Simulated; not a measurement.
# B2Rh3Zr, r2SCAN: a self-consistent calculation at fixed positions

Program: an electronic-structure code (development build), plane waves with its own PAW datasets. The cell is a known structure type with other elements put in, at an estimated volume. It was generated, and needn't be a real material.

## Input

Lengths are in Å, energies in eV and positions fractional. Keys for the starting density, mixing and convergence are left out.

```yaml
crystal:
  lattice:
    - [2.583311, 4.474422, 0.0]
    - [-2.583311, 4.474422, 0.0]
    - [0.0, 0.0, 2.898532]
  atoms:
    - { symbol: B, position: [0.3333, 0.3334, 0.0] }
    - { symbol: B, position: [0.6666, 0.6667, 0.0] }
    - { symbol: Rh, position: [0.5, 0.5, 0.5] }
    - { symbol: Rh, position: [0.5, 0.0, 0.5] }
    - { symbol: Rh, position: [0.0, 0.5, 0.5] }
    - { symbol: Zr, position: [0.0, 0.0, 0.0] }
kpoints:
  mp_grid: { grid: [4, 4, 6], shift: [0.0, 0.0, 0.5] }
magnetization:
  spin_polarized: false
scf:
  occupations: { method: fermi_dirac }
  lower_state_search: "off"
hamiltonian:
  pseudopotentials: { kind: paw }
  xc: r2scan
basis:
  ecutwfc: 500
```

## Result

- Free energy: -23757.1756 eV per cell, -3959.5293 eV per atom (its zero depends on the PAW datasets)
- Energy extrapolated to zero smearing: -23757.1455 eV per cell
- Valence electrons: 69
- k-points at the start of the run: 21
- Spin: not polarised

Electrons near each atom are the smooth valence density's integral over a sphere (radii in Å: B 1.15, Rh 1.40, Zr 1.40). The spheres may overlap, only waves up to 11 Å⁻¹ are summed, and the values aren't ionic charges.

| Atom | Electrons |
|---|---|
| B 1 | 3.55 |
| B 2 | 3.55 |
| Rh 3 | 17.19 |
| Rh 4 | 17.19 |
| Rh 5 | 17.19 |
| Zr 6 | 10.13 |

Long-wave Fourier components of the smooth valence density, as its integral over the cell times exp(-iG·r), in electrons:

| h k l | d, Å | Re | Im |
|---|---|---|---|
| 0 1 0 | 4.474 | -7.27 | 0.00 |
| 1 0 0 | 4.474 | -7.27 | 0.00 |
| 1 1 0 | 4.474 | -7.27 | 0.00 |
| 0 0 1 | 2.898 | -23.1 | 0.00 |
| 1 -1 0 | 2.583 | -2.39 | 0.00 |
| 1 2 0 | 2.583 | -2.39 | 0.00 |
| 2 1 0 | 2.583 | -2.39 | 0.00 |
| 0 1 1 | 2.433 | 12.1 | 0.00 |
| 0 1 -1 | 2.433 | 12.1 | 0.00 |
| 1 0 1 | 2.433 | 12.1 | 0.00 |
| 1 0 -1 | 2.433 | 12.1 | 0.00 |
| 1 1 1 | 2.433 | 12.1 | 0.00 |
| 1 1 -1 | 2.433 | 12.1 | 0.00 |
| 0 2 0 | 2.237 | 26.7 | 0.00 |

This state isn't known to be the ground state.
